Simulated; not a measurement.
# S4Tl3Ta, r2SCAN: a self-consistent calculation at fixed positions

Program: an electronic-structure code (development build), plane waves with its own PAW datasets. The cell matches entry 2310548 of the Crystallography Open Database, at 1.043 times its volume per atom.

## Input

Lengths are in Å, energies in eV and positions fractional. Keys for the starting density, mixing and convergence are left out.

```yaml
crystal:
  lattice:
    - [-3.889382, 3.889382, 3.889382]
    - [3.889382, -3.889382, 3.889382]
    - [3.889382, 3.889382, -3.889382]
  atoms:
    - { symbol: S, position: [0.36, 0.36, 0.36] }
    - { symbol: S, position: [0.64, 0.0, 0.0] }
    - { symbol: S, position: [0.0, 0.0, 0.64] }
    - { symbol: S, position: [0.0, 0.64, 0.0] }
    - { symbol: Tl, position: [0.0, 0.5, 0.5] }
    - { symbol: Tl, position: [0.5, 0.0, 0.5] }
    - { symbol: Tl, position: [0.5, 0.5, 0.0] }
    - { symbol: Ta, position: [0.0, 0.0, 0.0] }
kpoints:
  mp_grid: { grid: [3, 3, 3], shift: [0.5, 0.5, 0.5] }
magnetization:
  spin_polarized: false
scf:
  occupations: { method: fermi_dirac }
  lower_state_search: "off"
hamiltonian:
  pseudopotentials: { kind: paw }
  xc: r2scan
basis:
  ecutwfc: 500
```

## Result

- Free energy: -47949.1131 eV per cell, -5993.6391 eV per atom (its zero depends on the PAW datasets)
- Energy extrapolated to zero smearing: -47949.1131 eV per cell
- Valence electrons: 76
- k-points at the start of the run: 4
- Spin: not polarised

Electrons near each atom are the smooth valence density's integral over a sphere (radii in Å: S 1.32, Tl 1.40, Ta 1.40). The spheres may overlap, only waves up to 11 Å⁻¹ are summed, and the values aren't ionic charges.

| Atom | Electrons |
|---|---|
| S 1 | 5.25 |
| S 2 | 5.25 |
| S 3 | 5.25 |
| S 4 | 5.25 |
| Tl 5 | 11.14 |
| Tl 6 | 11.14 |
| Tl 7 | 11.14 |
| Ta 8 | 11.01 |

Long-wave Fourier components of the smooth valence density, as its integral over the cell times exp(-iG·r), in electrons:

| h k l | d, Å | Re | Im |
|---|---|---|---|
| 0 0 1 | 5.500 | 3.21 | 0.00 |
| 0 1 0 | 5.500 | 3.21 | 0.00 |
| 0 1 -1 | 5.500 | 3.21 | 0.00 |
| 1 0 0 | 5.500 | 3.21 | 0.00 |
| 1 0 -1 | 5.500 | 3.21 | 0.00 |
| 1 -1 0 | 5.500 | 3.21 | 0.00 |
| 1 1 -1 | 3.889 | 24.7 | 0.00 |
| 1 -1 1 | 3.889 | 24.7 | 0.00 |
| 1 -1 -1 | 3.889 | 24.7 | 0.00 |
| 0 1 1 | 3.176 | -1.90 | 7.38 |
| 0 1 -2 | 3.176 | -1.90 | 7.38 |
| 1 0 1 | 3.176 | -1.90 | 7.38 |
| 1 0 -2 | 3.176 | -1.90 | 7.38 |
| 1 -2 0 | 3.176 | -1.90 | 7.38 |

This state isn't known to be the ground state.
